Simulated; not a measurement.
# Os4Nd2, PBE +U with spin-orbit coupling: a self-consistent calculation at fixed positions

Program: an electronic-structure code (development build), plane waves with its own PAW datasets. The cell is a known structure type with other elements put in, at an estimated volume. It was generated, and needn't be a real material.

## Input

Lengths are in Å, energies in eV and positions fractional. Keys for the starting density, mixing and convergence are left out.

```yaml
crystal:
  lattice:
    - [0.0, 3.789538, 3.789538]
    - [3.789538, 0.0, 3.789538]
    - [3.789538, 3.789538, 0.0]
  atoms:
    - { symbol: Os, position: [0.625, 0.625, 0.625] }
    - { symbol: Os, position: [0.125, 0.625, 0.625] }
    - { symbol: Os, position: [0.625, 0.625, 0.125] }
    - { symbol: Os, position: [0.625, 0.125, 0.625] }
    - { symbol: Nd, position: [0.0, 0.0, 0.0] }
    - { symbol: Nd, position: [0.25, 0.25, 0.25] }
kpoints:
  mp_grid: { grid: [4, 4, 4], shift: [0.0, 0.0, 0.0] }
magnetization:
  noncollinear: true
  spin_orbit: true
scf:
  occupations: { method: fermi_dirac }
hamiltonian:
  pseudopotentials: { kind: paw_fr }
  xc: pbe
  hubbard:
    projectors: all-electron-ortho-atomic
    sites: [{ species: Os, l: d, u_eff: 2.51 }]
basis:
  ecutwfc: 420
```

## Result

- Free energy: -60320.3882 eV per cell, -10053.3980 eV per atom (its zero depends on the PAW datasets)
- Energy extrapolated to zero smearing: -60320.0088 eV per cell
- Valence electrons: 92
- k-points at the start of the run: 8
- Spin: spinor wavefunctions, with every site's spin moment under 0.01 μB

Electrons near each atom are the smooth valence density's integral over a sphere (radii in Å: Os 1.40, Nd 1.40). The spheres may overlap, only waves up to 11 Å⁻¹ are summed, and the values aren't ionic charges.

| Atom | Electrons |
|---|---|
| Os 1 | 15.01 |
| Os 2 | 15.01 |
| Os 3 | 15.01 |
| Os 4 | 15.01 |
| Nd 5 | 11.68 |
| Nd 6 | 11.68 |

Eigenvalues of the Hubbard occupation matrices (spin and orbital together):

- Os 1 5d: 0.60 0.60 0.60 0.60 0.68 0.68 0.77 0.77 0.82 0.82
- Os 2 5d: 0.60 0.60 0.60 0.60 0.68 0.68 0.77 0.77 0.82 0.82
- Os 3 5d: 0.60 0.60 0.60 0.60 0.68 0.68 0.77 0.77 0.82 0.82
- Os 4 5d: 0.60 0.60 0.60 0.60 0.68 0.68 0.77 0.77 0.82 0.82

Long-wave Fourier components of the smooth valence density, as the integral over the cell of the density times exp(-iG·r), in electrons:

| h k l | d, Å | Re | Im |
|---|---|---|---|
| 0 0 1 | 4.376 | -7.65 | 7.65 |
| 0 1 0 | 4.376 | -7.65 | 7.65 |
| 1 0 0 | 4.376 | -7.65 | 7.65 |
| 1 1 1 | 4.376 | -7.65 | -7.65 |
| 1 1 2 | 2.680 | 11.0 | 0.00 |
| 1 2 1 | 2.680 | 11.0 | 0.00 |
| 1 -1 0 | 2.680 | 11.0 | 0.00 |
| 2 1 1 | 2.680 | 11.0 | 0.00 |
| 0 1 -1 | 2.680 | 11.0 | 0.00 |
| 1 0 -1 | 2.680 | 11.0 | 0.00 |
| 0 1 2 | 2.285 | 13.3 | 13.3 |
| 0 2 1 | 2.285 | 13.3 | 13.3 |
| 1 0 2 | 2.285 | 13.3 | 13.3 |
| 1 1 -1 | 2.285 | 13.3 | -13.3 |

A later search on this cell and these settings reached a lower state, so the state above isn't the ground state. An open f shell has many self-consistent states, and a run often ends in a higher one.
